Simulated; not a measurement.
# KYbSe2, PBE: a self-consistent calculation at fixed positions

Program: an electronic-structure code (development build), plane waves with its own PAW datasets. The cell is a known structure type with other elements put in, at an estimated volume. It was generated, and needn't be a real material.

## Input

Lengths are in Å, energies in eV and positions fractional. Keys for the starting density, mixing and convergence are left out.

```yaml
crystal:
  lattice:
    - [4.13524, 0.0, 0.0]
    - [-2.06762, 3.581223, 0.0]
    - [0.0, -2.387479, 7.588842]
  atoms:
    - { symbol: K, position: [0.0, 0.0, 0.0] }
    - { symbol: Yb, position: [0.5, 0.0, 0.5] }
    - { symbol: Se, position: [0.23346, 0.46692, 0.70038] }
    - { symbol: Se, position: [0.76654, 0.53308, 0.29962] }
kpoints:
  mp_grid: { grid: [5, 5, 3], shift: [0.0, 0.5, 0.5] }
magnetization:
  spin_polarized: false
scf:
  occupations: { method: fermi_dirac }
  lower_state_search: "off"
hamiltonian:
  pseudopotentials: { kind: paw }
  xc: pbe
basis:
  ecutwfc: 420
```

## Result

- Free energy: -26277.0109 eV per cell, -6569.2527 eV per atom (its zero depends on the PAW datasets)
- Energy extrapolated to zero smearing: -26276.9120 eV per cell
- Valence electrons: 65
- k-points at the start of the run: 24
- Spin: not polarised

Electrons near each atom are the smooth valence density's integral over a sphere (radii in Å: K 1.40, Yb 1.40, Se 1.40). The spheres may overlap, only waves up to 11 Å⁻¹ are summed, and the values aren't ionic charges.

| Atom | Electrons |
|---|---|
| K 1 | 7.86 |
| Yb 2 | 22.00 |
| Se 3 | 15.10 |
| Se 4 | 15.10 |

Long-wave Fourier components of the smooth valence density, as its integral over the cell times exp(-iG·r), in electrons:

| h k l | d, Å | Re | Im |
|---|---|---|---|
| 0 0 1 | 7.589 | -23.5 | 0.00 |
| 0 0 2 | 3.794 | 4.12 | 0.00 |
| 1 0 0 | 3.538 | -9.55 | 0.00 |
| 1 -1 0 | 3.538 | -9.55 | 0.00 |
| 0 1 -1 | 3.538 | -9.55 | 0.00 |
| 1 0 1 | 3.031 | 41.7 | 0.00 |
| 1 -1 -1 | 3.031 | 41.7 | 0.00 |
| 0 1 -2 | 3.031 | 41.7 | 0.00 |
| 1 0 -2 | 2.815 | -0.61 | 0.00 |
| 1 -1 2 | 2.815 | -0.61 | 0.00 |
| 0 1 1 | 2.815 | -0.61 | 0.00 |
| 0 0 3 | 2.530 | 5.00 | 0.00 |
| 0 1 -3 | 2.408 | -22.4 | 0.00 |
| 1 0 2 | 2.408 | -22.4 | 0.00 |

This state isn't known to be the ground state.
